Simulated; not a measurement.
# Li2P2H4O4, a composed functional: a self-consistent calculation at fixed positions

Program: an electronic-structure code (development build), plane waves with its own PAW datasets. The cell is a known structure type with other elements put in, at an estimated volume, with no exact symmetry. It was generated, and needn't be a real material.

## Input

Lengths are in Å, energies in eV and positions fractional. Keys for the starting density, mixing and convergence are left out.

```yaml
crystal:
  lattice:
    - [-0.28768543, 5.44983194, 0.01028554]
    - [4.91158685, -2.97831963, 0.02290885]
    - [2.05220452, -0.12308837, -6.40115013]
  atoms:
    - { symbol: Li, position: [0.236945, 0.990772, 0.015861] }
    - { symbol: Li, position: [0.779046, 0.002247, 0.996109] }
    - { symbol: P, position: [0.803851, 0.610081, 0.727181] }
    - { symbol: P, position: [0.163823, 0.375177, 0.277131] }
    - { symbol: H, position: [0.665579, 0.720967, 0.566327] }
    - { symbol: H, position: [0.948379, 0.269, 0.410123] }
    - { symbol: H, position: [0.354507, 0.314624, 0.421401] }
    - { symbol: H, position: [0.028013, 0.690094, 0.582153] }
    - { symbol: O, position: [0.913848, 0.830511, 0.867546] }
    - { symbol: O, position: [0.08043, 0.154005, 0.131367] }
    - { symbol: O, position: [0.635565, 0.288522, 0.860987] }
    - { symbol: O, position: [0.387274, 0.741676, 0.142437] }
kpoints:
  mp_grid: { grid: [4, 4, 3], shift: [0.5, 0.5, 0.5] }
magnetization:
  spin_polarized: false
scf:
  occupations: { method: fermi_dirac }
  lower_state_search: "off"
hamiltonian:
  pseudopotentials: { kind: paw }
  xc: { exchange: { b88: 0.35, rpw86: 0.65 }, correlation: lyp }
basis:
  ecutwfc: 420
```

## Result

- Free energy: -4302.5347 eV per cell, -358.5446 eV per atom (its zero depends on the PAW datasets)
- Energy extrapolated to zero smearing: -4302.5347 eV per cell
- Valence electrons: 44
- k-points at the start of the run: 24
- Spin: not polarised

Electrons near each atom are the smooth valence density's integral over a sphere (radii in Å: Li 1.40, P 1.39, H 0.66, O 0.95). The spheres may overlap, only waves up to 11 Å⁻¹ are summed, and the values aren't ionic charges.

| Atom | Electrons |
|---|---|
| Li 1 | 3.79 |
| Li 2 | 4.13 |
| P 3 | 7.16 |
| P 4 | 6.25 |
| H 5 | 0.72 |
| H 6 | 0.91 |
| H 7 | 0.71 |
| H 8 | 0.81 |
| O 9 | 5.81 |
| O 10 | 5.77 |
| O 11 | 5.85 |
| O 12 | 5.68 |

Long-wave Fourier components of the smooth valence density, as its integral over the cell times exp(-iG·r), in electrons:

| h k l | d, Å | Re | Im |
|---|---|---|---|
| 0 0 1 | 6.413 | 15.8 | -0.30 |
| 1 -1 0 | 4.875 | 6.42 | -0.28 |
| 0 1 0 | 4.532 | 3.56 | 0.41 |
| 1 0 0 | 4.465 | 5.35 | 1.09 |
| 0 1 1 | 4.365 | 4.96 | -1.16 |
| 1 -1 -1 | 4.231 | -13.9 | -0.81 |
| 1 0 1 | 3.938 | -13.4 | 0.40 |
| 1 -1 1 | 3.605 | 15.8 | -0.29 |
| 1 0 -1 | 3.441 | 14.2 | 0.22 |
| 0 1 -1 | 3.270 | 10.1 | 1.48 |
| 0 0 2 | 3.207 | -0.73 | -0.06 |
| 0 1 2 | 3.087 | 9.52 | -1.48 |
| 1 -1 -2 | 2.908 | -8.53 | -0.15 |
| 1 -2 -1 | 2.832 | -1.35 | 0.37 |

This state isn't known to be the ground state.
